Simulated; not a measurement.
# CrB4, PBE: a self-consistent calculation at fixed positions

Program: an electronic-structure code (development build), plane waves with its own PAW datasets. The cell is strained, with displaced atoms. It was generated, and needn't be a real material.

## Input

Lengths are in Å, energies in eV and positions fractional. Keys for the starting density, mixing and convergence are left out.

```yaml
crystal:
  lattice:
    - [0.006439, 0.011283, 2.87043]
    - [2.395556, -2.747559, 1.429762]
    - [2.385662, 2.744566, -1.419104]
  atoms:
    - { symbol: Cr, position: [0.001338, 0.999245, 0.994484] }
    - { symbol: B, position: [0.344945, 0.833126, 0.526915] }
    - { symbol: B, position: [0.649868, 0.179813, 0.485777] }
    - { symbol: B, position: [0.663737, 0.521089, 0.826605] }
    - { symbol: B, position: [0.350091, 0.473513, 0.166861] }
kpoints:
  mp_grid: { grid: [7, 5, 5], shift: [0.5, 0.5, 0.0] }
magnetization:
  spin_polarized: false
scf:
  occupations: { method: cold, width: 0.2178 }
  lower_state_search: "off"
hamiltonian:
  pseudopotentials: { kind: paw }
  xc: pbe
basis:
  ecutwfc: 420
```

## Result

- Free energy: -4002.4160 eV per cell, -800.4832 eV per atom (its zero depends on the PAW datasets)
- Energy extrapolated to zero smearing: -4002.4184 eV per cell
- Valence electrons: 26
- k-points at the start of the run: 88
- Spin: not polarised

Electrons near each atom are the smooth valence density's integral over a sphere (radii in Å: Cr 1.40, B 1.15). The spheres may overlap, only waves up to 11 Å⁻¹ are summed, and the values aren't ionic charges.

| Atom | Electrons |
|---|---|
| Cr 1 | 14.51 |
| B 2 | 3.39 |
| B 3 | 3.46 |
| B 4 | 3.48 |
| B 5 | 3.39 |

Long-wave Fourier components of the smooth valence density, as its integral over the cell times exp(-iG·r), in electrons:

| h k l | d, Å | Re | Im |
|---|---|---|---|
| 0 1 0 | 3.612 | 8.66 | -0.08 |
| 0 0 1 | 3.607 | 8.70 | 0.56 |
| 0 1 -1 | 2.752 | 7.13 | -0.26 |
| 1 0 0 | 2.553 | 6.00 | -0.02 |
| 1 1 -1 | 2.537 | 5.91 | -0.30 |
| 1 1 0 | 2.466 | 9.90 | -0.08 |
| 1 0 -1 | 2.456 | 9.94 | -0.36 |
| 0 1 1 | 2.391 | 5.75 | 0.36 |
| 1 0 1 | 1.842 | 5.65 | 0.14 |
| 1 -1 0 | 1.839 | 5.64 | -0.16 |
| 1 2 -1 | 1.831 | 5.64 | -0.18 |
| 1 1 -2 | 1.826 | 5.56 | -0.33 |
| 0 2 0 | 1.806 | 5.85 | 0.12 |
| 0 0 2 | 1.804 | 5.84 | 0.32 |

This state isn't known to be the ground state.
